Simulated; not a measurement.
# Ni2TiO6, r2SCAN: a self-consistent calculation at fixed positions

Program: an electronic-structure code (development build), plane waves with its own PAW datasets. The cell is a crystal's, with a point defect. It was generated, and needn't be a real material.

## Input

Lengths are in Å, energies in eV and positions fractional. Keys for the starting density, mixing and convergence are left out.

```yaml
crystal:
  lattice:
    - [2.350352, -1.636644, -4.189554]
    - [0.001635, 2.861123, -4.188032]
    - [3.133923, 1.63678, 4.187508]
  atoms:
    - { symbol: Ni, position: [0.338213, 0.360972, 0.04954] }
    - { symbol: Ni, position: [0.644229, 0.659108, 0.958996] }
    - { symbol: Ti, position: [0.159501, 0.125537, 0.420188] }
    - { symbol: O, position: [0.564491, 0.940387, 0.768343] }
    - { symbol: O, position: [0.2492, 0.548596, 0.736866] }
    - { symbol: O, position: [0.945746, 0.238537, 0.772357] }
    - { symbol: O, position: [0.43665, 0.021553, 0.231413] }
    - { symbol: O, position: [0.724679, 0.430284, 0.232285] }
    - { symbol: O, position: [0.074361, 0.74134, 0.253601] }
kpoints:
  mp_grid: { grid: [4, 4, 4], shift: [0.5, 0.0, 0.0] }
magnetization:
  spin_polarized: false
scf:
  occupations: { method: methfessel_paxton, width: 0.1922 }
  lower_state_search: "off"
hamiltonian:
  pseudopotentials: { kind: paw }
  xc: r2scan
basis:
  ecutwfc: 500
```

## Result

- Free energy: -17601.9564 eV per cell, -1955.7729 eV per atom (its zero depends on the PAW datasets)
- Energy extrapolated to zero smearing: -17601.9591 eV per cell
- Valence electrons: 84
- k-points at the start of the run: 32
- Spin: not polarised

Electrons near each atom are the smooth valence density's integral over a sphere (radii in Å: Ni 1.38, Ti 1.40, O 0.95). The spheres may overlap, only waves up to 11 Å⁻¹ are summed, and the values aren't ionic charges.

| Atom | Electrons |
|---|---|
| Ni 1 | 17.98 |
| Ni 2 | 17.85 |
| Ti 3 | 11.30 |
| O 4 | 5.49 |
| O 5 | 5.47 |
| O 6 | 5.45 |
| O 7 | 5.66 |
| O 8 | 5.59 |
| O 9 | 5.63 |

Long-wave Fourier components of the smooth valence density, as its integral over the cell times exp(-iG·r), in electrons:

| h k l | d, Å | Re | Im |
|---|---|---|---|
| 0 0 1 | 4.634 | 23.7 | -5.21 |
| 1 0 0 | 4.191 | -13.3 | -8.86 |
| 0 1 0 | 4.189 | -11.2 | -4.45 |
| 1 1 -1 | 4.188 | -11.0 | 5.97 |
| 1 1 0 | 3.715 | -12.6 | -8.35 |
| 1 0 -1 | 3.714 | -12.4 | 7.49 |
| 0 1 -1 | 3.713 | -14.9 | 7.00 |
| 1 0 1 | 2.727 | -24.3 | 4.45 |
| 0 1 1 | 2.726 | -22.4 | 2.82 |
| 1 1 -2 | 2.725 | -25.3 | -2.69 |
| 2 1 -1 | 2.538 | 18.6 | 0.06 |
| 1 -1 0 | 2.537 | 19.0 | 2.49 |
| 1 2 -1 | 2.536 | 20.1 | -2.40 |
| 1 1 1 | 2.350 | -3.94 | 3.16 |

This state isn't known to be the ground state.
